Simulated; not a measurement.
# Y3Ag2NiCo3, a composed functional: a self-consistent calculation at fixed positions

Program: an electronic-structure code (development build), plane waves with its own PAW datasets. The cell is a crystal's, with a point defect. It was generated, and needn't be a real material.

## Input

Lengths are in Å, energies in eV and positions fractional. Keys for the starting density, mixing and convergence are left out.

```yaml
crystal:
  lattice:
    - [3.600173, 6.067662, -0.035509]
    - [-3.718323, 6.135877, 0.013136]
    - [-0.026275, -0.006977, 3.977632]
  atoms:
    - { symbol: "Y", position: [0.643485, 0.405298, 0.494819] }
    - { symbol: "Y", position: [0.449739, 0.958852, 0.507842] }
    - { symbol: "Y", position: [0.995159, 0.612144, 0.581811] }
    - { symbol: Ag, position: [0.324249, 0.331438, 0.049936] }
    - { symbol: Ag, position: [0.652981, 0.672161, 0.057957] }
    - { symbol: Ni, position: [0.001833, 0.013013, 0.559115] }
    - { symbol: Co, position: [0.272979, 0.688801, 0.057358] }
    - { symbol: Co, position: [0.687862, 0.045319, 0.046059] }
    - { symbol: Co, position: [0.990163, 0.2596, 0.95222] }
kpoints:
  mp_grid: { grid: [3, 3, 5], shift: [0.5, 0.5, 0.0] }
magnetization:
  spin_polarized: false
scf:
  occupations: { method: fermi_dirac, width: 0.0122 }
  lower_state_search: "off"
hamiltonian:
  pseudopotentials: { kind: paw }
  xc: { exchange: { slater: 0.29, b88: 0.71 }, correlation: lda }
basis:
  ecutwfc: 420
```

## Result

- Free energy: -48031.9917 eV per cell, -5336.8880 eV per atom (its zero depends on the PAW datasets)
- Energy extrapolated to zero smearing: -48031.9884 eV per cell
- Valence electrons: 140
- k-points at the start of the run: 23
- Spin: not polarised

Electrons near each atom are the smooth valence density's integral over a sphere (radii in Å: Y 1.40, Ag 1.40, Ni 1.38, Co 1.39). The spheres may overlap, only waves up to 11 Å⁻¹ are summed, and the values aren't ionic charges.

| Atom | Electrons |
|---|---|
| Y 1 | 8.99 |
| Y 2 | 8.97 |
| Y 3 | 8.88 |
| Ag 4 | 18.36 |
| Ag 5 | 18.47 |
| Ni 6 | 17.40 |
| Co 7 | 16.44 |
| Co 8 | 16.48 |
| Co 9 | 16.44 |

Long-wave Fourier components of the smooth valence density, as its integral over the cell times exp(-iG·r), in electrons:

| h k l | d, Å | Re | Im |
|---|---|---|---|
| 0 1 0 | 6.329 | 2.96 | -3.69 |
| 1 0 0 | 6.223 | 1.64 | 3.04 |
| 1 1 0 | 6.101 | 7.12 | -0.91 |
| 0 0 1 | 3.977 | 34.7 | -5.75 |
| 1 -1 0 | 3.659 | 10.2 | 23.9 |
| 1 2 0 | 3.584 | 14.3 | 11.7 |
| 2 1 0 | 3.527 | 29.3 | -17.2 |
| 0 1 1 | 3.382 | -9.55 | 0.37 |
| 1 0 -1 | 3.372 | -15.4 | -22.6 |
| 0 1 -1 | 3.353 | -22.0 | -10.8 |
| 1 1 -1 | 3.338 | -19.1 | 2.52 |
| 1 0 1 | 3.331 | -17.2 | 15.1 |
| 1 1 1 | 3.326 | -5.40 | 8.28 |
| 0 2 0 | 3.164 | -3.73 | -14.0 |

This state isn't known to be the ground state.
